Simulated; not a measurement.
# Ba2Sn2Ag4S7, LDA: a self-consistent calculation at fixed positions

Program: an electronic-structure code (development build), plane waves with its own PAW datasets. The cell is a crystal's, with a point defect. It was generated, and needn't be a real material.

## Input

Lengths are in Å, energies in eV and positions fractional. Keys for the starting density, mixing and convergence are left out.

```yaml
crystal:
  lattice:
    - [-0.00123, 7.964881, 6.730085]
    - [3.491516, -3.979494, 3.360913]
    - [3.486149, 3.976597, -3.358762]
  atoms:
    - { symbol: Ba, position: [0.996749, 0.008941, 0.973696] }
    - { symbol: Ba, position: [0.486753, 0.502053, 0.525487] }
    - { symbol: Sn, position: [0.250776, 0.72433, 0.222451] }
    - { symbol: Sn, position: [0.736777, 0.246154, 0.748442] }
    - { symbol: Ag, position: [0.107161, 0.404644, 0.591014] }
    - { symbol: Ag, position: [0.605413, 0.910147, 0.11523] }
    - { symbol: Ag, position: [0.414967, 0.074555, 0.917494] }
    - { symbol: Ag, position: [0.894433, 0.633346, 0.42217] }
    - { symbol: S, position: [0.273273, 0.159848, 0.313683] }
    - { symbol: S, position: [0.429743, 0.592197, 0.059227] }
    - { symbol: S, position: [0.941386, 0.050189, 0.510843] }
    - { symbol: S, position: [0.245199, 0.771417, 0.632596] }
    - { symbol: S, position: [0.733403, 0.24783, 0.124] }
    - { symbol: S, position: [0.041029, 0.574421, 0.081248] }
    - { symbol: S, position: [0.560689, 0.035769, 0.57683] }
kpoints:
  mp_grid: { grid: [2, 3, 3], shift: [0.5, 0.0, 0.5] }
magnetization:
  spin_polarized: false
scf:
  occupations: { method: cold, width: 0.033 }
hamiltonian:
  pseudopotentials: { kind: paw }
  xc: lda
basis:
  ecutwfc: 420
```

## Result

- Free energy: -59245.9483 eV per cell, -3949.7299 eV per atom (its zero depends on the PAW datasets)
- Energy extrapolated to zero smearing: -59245.9483 eV per cell
- Valence electrons: 166
- k-points at the start of the run: 9
- Spin: not polarised

Electrons near each atom are the smooth valence density's integral over a sphere (radii in Å: Ba 1.40, Sn 1.40, Ag 1.40, S 1.32). The spheres may overlap, only waves up to 11 Å⁻¹ are summed, and the values aren't ionic charges.

| Atom | Electrons |
|---|---|
| Ba 1 | 7.34 |
| Ba 2 | 7.37 |
| Sn 3 | 12.59 |
| Sn 4 | 12.47 |
| Ag 5 | 18.07 |
| Ag 6 | 18.12 |
| Ag 7 | 18.06 |
| Ag 8 | 18.05 |
| S 9 | 5.32 |
| S 10 | 5.57 |
| S 11 | 5.32 |
| S 12 | 5.35 |
| S 13 | 5.42 |
| S 14 | 5.36 |
| S 15 | 5.49 |

Long-wave Fourier components of the smooth valence density, as its integral over the cell times exp(-iG·r), in electrons:

| h k l | d, Å | Re | Im |
|---|---|---|---|
| 1 0 0 | 10.281 | -3.41 | -4.09 |
| 0 1 0 | 5.774 | 6.77 | 1.94 |
| 0 0 1 | 5.769 | -2.12 | -4.82 |
| 1 -1 0 | 5.249 | -38.3 | 5.61 |
| 1 0 1 | 5.245 | -32.7 | 1.06 |
| 2 0 0 | 5.141 | 10.3 | -0.65 |
| 0 1 -1 | 5.134 | 5.19 | -1.43 |
| 1 -1 1 | 4.934 | -9.93 | -3.22 |
| 1 1 0 | 4.844 | -22.9 | 10.8 |
| 1 0 -1 | 4.841 | -30.6 | 0.37 |
| 1 1 -1 | 4.314 | 2.85 | -8.35 |
| 2 -1 0 | 4.032 | 10.9 | -3.06 |
| 2 0 1 | 4.030 | 4.73 | 4.32 |
| 2 -1 1 | 3.980 | -29.6 | 3.14 |

This state isn't known to be the ground state.
